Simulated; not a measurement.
# Pr4AuP4O2, PBE: a self-consistent calculation at fixed positions

Program: an electronic-structure code (development build), plane waves with its own PAW datasets. The cell is a crystal's, with a point defect. It was generated, and needn't be a real material.

## Input

Lengths are in Å, energies in eV and positions fractional. Keys for the starting density, mixing and convergence are left out.

```yaml
crystal:
  lattice:
    - [0.003975, 4.236164, 0.000652]
    - [7.553716, -2.110991, -0.008393]
    - [-1.021031, 2.115955, -7.550864]
  atoms:
    - { symbol: Pr, position: [0.139009, 0.952236, 0.689499] }
    - { symbol: Pr, position: [0.870205, 0.050127, 0.310622] }
    - { symbol: Pr, position: [0.170345, 0.617367, 0.266936] }
    - { symbol: Pr, position: [0.82289, 0.393431, 0.731907] }
    - { symbol: Au, position: [0.594321, 0.298319, 0.119532] }
    - { symbol: P, position: [0.160374, 0.276039, 0.984297] }
    - { symbol: P, position: [0.848048, 0.734241, 0.023412] }
    - { symbol: P, position: [0.531201, 0.644548, 0.554262] }
    - { symbol: P, position: [0.46302, 0.358396, 0.444428] }
    - { symbol: O, position: [0.290813, 0.930618, 0.37735] }
    - { symbol: O, position: [0.71633, 0.075161, 0.630145] }
kpoints:
  mp_grid: { grid: [5, 3, 3], shift: [0.0, 0.5, 0.0] }
magnetization:
  spin_polarized: false
scf:
  occupations: { method: fermi_dirac }
  lower_state_search: "off"
hamiltonian:
  pseudopotentials: { kind: paw }
  xc: pbe
basis:
  ecutwfc: 420
```

## Result

- Free energy: -45057.4763 eV per cell, -4096.1342 eV per atom (its zero depends on the PAW datasets)
- Energy extrapolated to zero smearing: -45056.6074 eV per cell
- Valence electrons: 103
- k-points at the start of the run: 23
- Spin: not polarised

Electrons near each atom are the smooth valence density's integral over a sphere (radii in Å: Pr 1.40, Au 1.40, P 1.39, O 0.95). The spheres may overlap, only waves up to 11 Å⁻¹ are summed, and the values aren't ionic charges.

| Atom | Electrons |
|---|---|
| Pr 1 | 10.39 |
| Pr 2 | 10.40 |
| Pr 3 | 10.38 |
| Pr 4 | 10.37 |
| Au 5 | 18.12 |
| P 6 | 4.78 |
| P 7 | 4.31 |
| P 8 | 4.55 |
| P 9 | 4.69 |
| O 10 | 5.65 |
| O 11 | 5.65 |

Long-wave Fourier components of the smooth valence density, as its integral over the cell times exp(-iG·r), in electrons:

| h k l | d, Å | Re | Im |
|---|---|---|---|
| 0 0 1 | 7.552 | -5.39 | -12.0 |
| 0 1 0 | 7.488 | 2.88 | -16.2 |
| 0 1 -1 | 5.712 | -11.5 | -14.4 |
| 0 1 1 | 4.995 | -13.2 | -7.88 |
| 1 0 0 | 3.974 | 0.83 | 7.68 |
| 1 -1 1 | 3.970 | 3.28 | -7.22 |
| 1 0 1 | 3.901 | -7.56 | 13.3 |
| 1 -1 0 | 3.899 | -9.83 | -14.2 |
| 0 0 2 | 3.776 | -14.7 | -14.1 |
| 0 2 0 | 3.744 | 2.70 | 7.51 |
| 0 1 -2 | 3.568 | 9.80 | -5.01 |
| 0 2 -1 | 3.548 | -11.6 | -2.55 |
| 1 0 -1 | 3.227 | 0.28 | -1.38 |
| 1 -1 2 | 3.224 | 0.28 | 3.27 |

This state isn't known to be the ground state.
